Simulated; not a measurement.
# Gd3NIn, PBE +U: a self-consistent calculation at fixed positions

Program: an electronic-structure code (development build), plane waves with its own PAW datasets. The cell is a slab in vacuum. It was generated, and needn't be a real material.

## Input

Lengths are in Å, energies in eV and positions fractional. Keys for the starting density, mixing and convergence are left out.

```yaml
crystal:
  lattice:
    - [7.039508, 0.0, 0.0]
    - [-0.058499, -4.866972, 0.0]
    - [0.0, 0.0, 18.92183837]
  atoms:
    - { symbol: Gd, position: [0.855935, 0.49549, 0.44921639] }
    - { symbol: Gd, position: [0.391245, 0.454406, 0.45540169] }
    - { symbol: Gd, position: [0.13257, 0.036372, 0.55078361] }
    - { symbol: "N", position: [0.11258, 0.48803, 0.53702706] }
    - { symbol: In, position: [0.641936, 0.017041, 0.54956101] }
kpoints:
  mp_grid: { grid: [3, 4, 1], shift: [0.5, 0.0, 0.0] }
magnetization:
  spin_polarized: true
scf:
  occupations: { method: gaussian, width: 0.0305 }
hamiltonian:
  pseudopotentials: { kind: paw }
  xc: pbe
  hubbard:
    projectors: all-electron-ortho-atomic
    sites: [{ species: Gd, l: f, u_eff: 4.01 }]
efield:
  axis: 3
  dipole_correction: true
basis:
  ecutwfc: 420
```

## Result

- Free energy: -33976.9475 eV per cell, -6795.3895 eV per atom (its zero depends on the PAW datasets)
- Energy extrapolated to zero smearing: -33976.9463 eV per cell
- Valence electrons: 72
- k-points at the start of the run: 7
- Spin: collinear
- Total spin moment of the cell: about 23.0 μB

Electrons near each atom are the smooth valence density's integral over a sphere (radii in Å: Gd 1.40, N 1.02, In 1.40). The spheres may overlap, only waves up to 11 Å⁻¹ are summed, and the values aren't ionic charges. The spin moments are the program's own, from other spheres that don't overlap.

| Atom | Electrons | Spin moment, μB |
|---|---|---|
| Gd 1 | 15.63 | 7.08 |
| Gd 2 | 15.64 | 7.13 |
| Gd 3 | 15.69 | 6.89 |
| N 4 | 4.69 | -0.15 |
| In 5 | 11.38 | -0.03 |

Long-wave Fourier components of the smooth valence density, as its integral over the cell times exp(-iG·r), in electrons:

| h k l | d, Å | Re | Im |
|---|---|---|---|
| 0 0 1 | 18.922 | -67.6 | 0.21 |
| 0 0 2 | 9.461 | 55.5 | -0.47 |
| 1 0 0 | 7.039 | 4.39 | -3.20 |
| 1 0 1 | 6.597 | -1.45 | 5.40 |
| 1 0 -1 | 6.597 | -6.71 | 1.02 |
| 0 0 3 | 6.307 | -38.7 | 0.71 |
| 1 0 2 | 5.647 | -1.58 | -7.32 |
| 1 0 -2 | 5.647 | 8.05 | 0.95 |
| 0 1 0 | 4.867 | -7.90 | -9.00 |
| 0 0 4 | 4.731 | 20.4 | -0.75 |
| 0 1 1 | 4.713 | 7.86 | 22.4 |
| 0 1 -1 | 4.713 | 7.47 | -5.39 |
| 1 0 3 | 4.697 | 4.24 | 8.65 |
| 1 0 -3 | 4.697 | -8.17 | -2.62 |

This state isn't known to be the ground state.
